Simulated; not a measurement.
# Br8Au2I2, r2SCAN: a self-consistent calculation at fixed positions

Program: an electronic-structure code (development build), plane waves with its own PAW datasets. The cell is a known structure type with other elements put in, then strained and with its atoms displaced. It was generated, and needn't be a real material.

## Input

Lengths are in Å, energies in eV and positions fractional. Keys for the starting density, mixing and convergence are left out.

```yaml
crystal:
  lattice:
    - [6.374285, 0.180017, 6.492703]
    - [0.030493, 6.13531, 0.145233]
    - [-3.875706, 0.129479, 6.537512]
  atoms:
    - { symbol: Br, position: [0.113671, 0.004738, 0.260817] }
    - { symbol: Br, position: [0.358753, 0.473886, 0.241288] }
    - { symbol: Br, position: [0.883758, 0.0452, 0.721279] }
    - { symbol: Br, position: [0.631385, 0.502636, 0.756688] }
    - { symbol: Br, position: [0.172783, 0.283467, 0.870478] }
    - { symbol: Br, position: [0.333515, 0.792249, 0.631267] }
    - { symbol: Br, position: [0.816873, 0.715678, 0.11429] }
    - { symbol: Br, position: [0.671402, 0.197149, 0.379861] }
    - { symbol: Au, position: [0.999687, 0.987639, 0.004239] }
    - { symbol: Au, position: [0.504143, 0.47602, 0.500767] }
    - { symbol: I, position: [0.999375, 0.509031, 0.488794] }
    - { symbol: I, position: [0.509208, 0.009252, 0.00186] }
kpoints:
  mp_grid: { grid: [2, 3, 3], shift: [0.5, 0.5, 0.5] }
magnetization:
  spin_polarized: false
scf:
  occupations: { method: fermi_dirac, width: 0.0539 }
  lower_state_search: "off"
hamiltonian:
  pseudopotentials: { kind: paw }
  xc: r2scan
basis:
  ecutwfc: 500
```

## Result

- Free energy: -63724.5954 eV per cell, -5310.3829 eV per atom (its zero depends on the PAW datasets)
- Energy extrapolated to zero smearing: -63724.5194 eV per cell
- Valence electrons: 128
- k-points at the start of the run: 9
- Spin: not polarised

Electrons near each atom are the smooth valence density's integral over a sphere (radii in Å: Br 1.40, Au 1.40, I 1.40). The spheres may overlap, only waves up to 11 Å⁻¹ are summed, and the values aren't ionic charges.

| Atom | Electrons |
|---|---|
| Br 1 | 5.99 |
| Br 2 | 5.89 |
| Br 3 | 5.91 |
| Br 4 | 5.94 |
| Br 5 | 6.02 |
| Br 6 | 6.02 |
| Br 7 | 6.07 |
| Br 8 | 6.16 |
| Au 9 | 17.85 |
| Au 10 | 17.85 |
| I 11 | 14.82 |
| I 12 | 14.84 |

Long-wave Fourier components of the smooth valence density, as its integral over the cell times exp(-iG·r), in electrons:

| h k l | d, Å | Re | Im |
|---|---|---|---|
| 1 0 0 | 8.791 | 0.57 | 1.54 |
| 0 0 1 | 7.344 | -0.70 | -0.96 |
| 1 0 1 | 6.515 | 8.32 | -1.60 |
| 0 1 0 | 6.130 | 1.00 | -3.66 |
| 1 1 0 | 5.106 | 15.0 | 4.66 |
| 1 0 -1 | 5.037 | 10.9 | 1.54 |
| 1 -1 0 | 4.954 | 15.1 | -3.21 |
| 0 1 1 | 4.766 | 52.3 | 2.37 |
| 0 1 -1 | 4.648 | 51.1 | 2.77 |
| 1 1 1 | 4.572 | -2.98 | 1.93 |
| 2 0 0 | 4.395 | 44.8 | -2.35 |
| 1 -1 1 | 4.364 | 5.45 | 0.80 |
| 2 0 1 | 4.285 | -1.35 | -1.92 |
| 1 1 -1 | 3.894 | -17.9 | -2.27 |

This state isn't known to be the ground state.
